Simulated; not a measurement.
# K4Sn4Sb4, LDA: a self-consistent calculation at fixed positions

Program: an electronic-structure code (development build), plane waves with its own PAW datasets. The cell is a slab in vacuum. It was generated, and needn't be a real material.

## Input

Lengths are in Å, energies in eV and positions fractional. Keys for the starting density, mixing and convergence are left out.

```yaml
crystal:
  lattice:
    - [4.4294, 0.0, 0.0]
    - [0.297872, 13.36722, 0.0]
    - [0.0, 0.0, 18.918368]
  atoms:
    - { symbol: K, position: [0.366754, 0.692718, 0.037752] }
    - { symbol: K, position: [0.894817, 0.671944, 0.221033] }
    - { symbol: K, position: [0.983262, 0.200284, 0.110844] }
    - { symbol: K, position: [0.383578, 0.2192, 0.330824] }
    - { symbol: Sn, position: [0.401138, 0.020523, 0.162854] }
    - { symbol: Sn, position: [0.90427, 0.009032, 0.348958] }
    - { symbol: Sn, position: [0.469455, 0.50964, 0.158883] }
    - { symbol: Sn, position: [0.958673, 0.478213, 0.366273] }
    - { symbol: Sb, position: [0.417652, 0.391861, 0.021261] }
    - { symbol: Sb, position: [0.932644, 0.376769, 0.252181] }
    - { symbol: Sb, position: [0.009415, 0.880834, 0.107856] }
    - { symbol: Sb, position: [0.411212, 0.867253, 0.304161] }
kpoints:
  mp_grid: { grid: [4, 2, 1], shift: [0.5, 0.5, 0.0] }
magnetization:
  spin_polarized: false
scf:
  occupations: { method: gaussian, width: 0.0105 }
  lower_state_search: "off"
hamiltonian:
  pseudopotentials: { kind: paw }
  xc: lda
basis:
  ecutwfc: 420
```

## Result

- Free energy: -54843.0575 eV per cell, -4570.2548 eV per atom (its zero depends on the PAW datasets)
- Energy extrapolated to zero smearing: -54843.0565 eV per cell
- Valence electrons: 152
- k-points at the start of the run: 4
- Spin: not polarised

Electrons near each atom are the smooth valence density's integral over a sphere (radii in Å: K 1.40, Sn 1.40, Sb 1.40). The spheres may overlap, only waves up to 11 Å⁻¹ are summed, and the values aren't ionic charges.

| Atom | Electrons |
|---|---|
| K 1 | 7.82 |
| K 2 | 7.85 |
| K 3 | 7.82 |
| K 4 | 7.83 |
| Sn 5 | 12.14 |
| Sn 6 | 12.10 |
| Sn 7 | 12.12 |
| Sn 8 | 12.20 |
| Sb 9 | 12.92 |
| Sb 10 | 13.18 |
| Sb 11 | 13.07 |
| Sb 12 | 12.97 |

Long-wave Fourier components of the smooth valence density, as its integral over the cell times exp(-iG·r), in electrons:

| h k l | d, Å | Re | Im |
|---|---|---|---|
| 0 0 1 | 18.918 | 31.0 | -109 |
| 0 1 0 | 13.367 | -4.06 | -3.18 |
| 0 1 1 | 10.917 | -8.54 | -0.34 |
| 0 1 -1 | 10.917 | -6.61 | 6.67 |
| 0 0 2 | 9.459 | -28.8 | -14.3 |
| 0 1 2 | 7.721 | -0.54 | -1.02 |
| 0 1 -2 | 7.721 | -15.6 | -0.76 |
| 0 2 0 | 6.684 | 27.8 | 31.5 |
| 0 0 3 | 6.306 | 20.8 | -14.8 |
| 0 2 1 | 6.302 | 14.4 | -16.3 |
| 0 2 -1 | 6.302 | -25.9 | 29.9 |
| 0 1 3 | 5.703 | -3.46 | -14.7 |
| 0 1 -3 | 5.703 | -5.34 | 1.27 |
| 0 2 2 | 5.458 | -14.3 | -0.20 |

This state isn't known to be the ground state.
